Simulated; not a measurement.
# La2Se4V2O2, PBE: a self-consistent calculation at fixed positions

Program: an electronic-structure code (development build), plane waves with its own PAW datasets. The cell matches entry 7042686 of the Crystallography Open Database, at 1.038 times its volume per atom.

## Input

Lengths are in Å, energies in eV and positions fractional. Keys for the starting density, mixing and convergence are left out.

```yaml
crystal:
  lattice:
    - [0.0, 3.93421, 0.0]
    - [5.929057, -1.967105, 0.0]
    - [0.028582, 0.0, -8.541569]
  atoms:
    - { symbol: La, position: [0.23032, 0.46064, 0.80207] }
    - { symbol: La, position: [0.76968, 0.53936, 0.19793] }
    - { symbol: Se, position: [0.95307, 0.90614, 0.80056] }
    - { symbol: Se, position: [0.04693, 0.09386, 0.19944] }
    - { symbol: Se, position: [0.64068, 0.28136, 0.53517] }
    - { symbol: Se, position: [0.35932, 0.71864, 0.46483] }
    - { symbol: V, position: [0.5, 0.0, 0.0] }
    - { symbol: V, position: [0.0, 0.0, 0.5] }
    - { symbol: O, position: [0.6629, 0.3258, 0.9418] }
    - { symbol: O, position: [0.3371, 0.6742, 0.0582] }
kpoints:
  mp_grid: { grid: [5, 3, 2], shift: [0.0, 0.5, 0.5] }
magnetization:
  spin_polarized: false
scf:
  occupations: { method: fermi_dirac }
  lower_state_search: "off"
hamiltonian:
  pseudopotentials: { kind: paw }
  xc: pbe
basis:
  ecutwfc: 420
```

## Result

- Free energy: -41349.1842 eV per cell, -4134.9184 eV per atom (its zero depends on the PAW datasets)
- Energy extrapolated to zero smearing: -41348.9440 eV per cell
- Valence electrons: 124
- k-points at the start of the run: 15
- Spin: not polarised

Electrons near each atom are the smooth valence density's integral over a sphere (radii in Å: La 1.40, Se 1.40, V 1.40, O 0.95). The spheres may overlap, only waves up to 11 Å⁻¹ are summed, and the values aren't ionic charges.

| Atom | Electrons |
|---|---|
| La 1 | 8.18 |
| La 2 | 8.18 |
| Se 3 | 15.10 |
| Se 4 | 15.10 |
| Se 5 | 15.09 |
| Se 6 | 15.09 |
| V 7 | 12.25 |
| V 8 | 12.02 |
| O 9 | 5.67 |
| O 10 | 5.67 |

Long-wave Fourier components of the smooth valence density, as its integral over the cell times exp(-iG·r), in electrons:

| h k l | d, Å | Re | Im |
|---|---|---|---|
| 0 0 1 | 8.542 | -3.25 | 0.00 |
| 0 1 0 | 5.929 | 20.0 | 0.00 |
| 0 1 1 | 4.878 | 1.43 | 0.00 |
| 0 1 -1 | 4.863 | 4.99 | 0.00 |
| 0 0 2 | 4.271 | 20.6 | 0.00 |
| 1 0 0 | 3.734 | 4.05 | 0.00 |
| 1 -1 0 | 3.734 | 4.05 | 0.00 |
| 0 1 2 | 3.471 | -8.28 | 0.00 |
| 0 1 -2 | 3.460 | 12.9 | 0.00 |
| 1 0 1 | 3.423 | -4.99 | 0.00 |
| 1 -1 -1 | 3.423 | -4.99 | 0.00 |
| 1 0 -1 | 3.420 | 3.61 | 0.00 |
| 1 -1 1 | 3.420 | 3.61 | 0.00 |
| 0 2 0 | 2.965 | 6.46 | 0.00 |

This state isn't known to be the ground state.
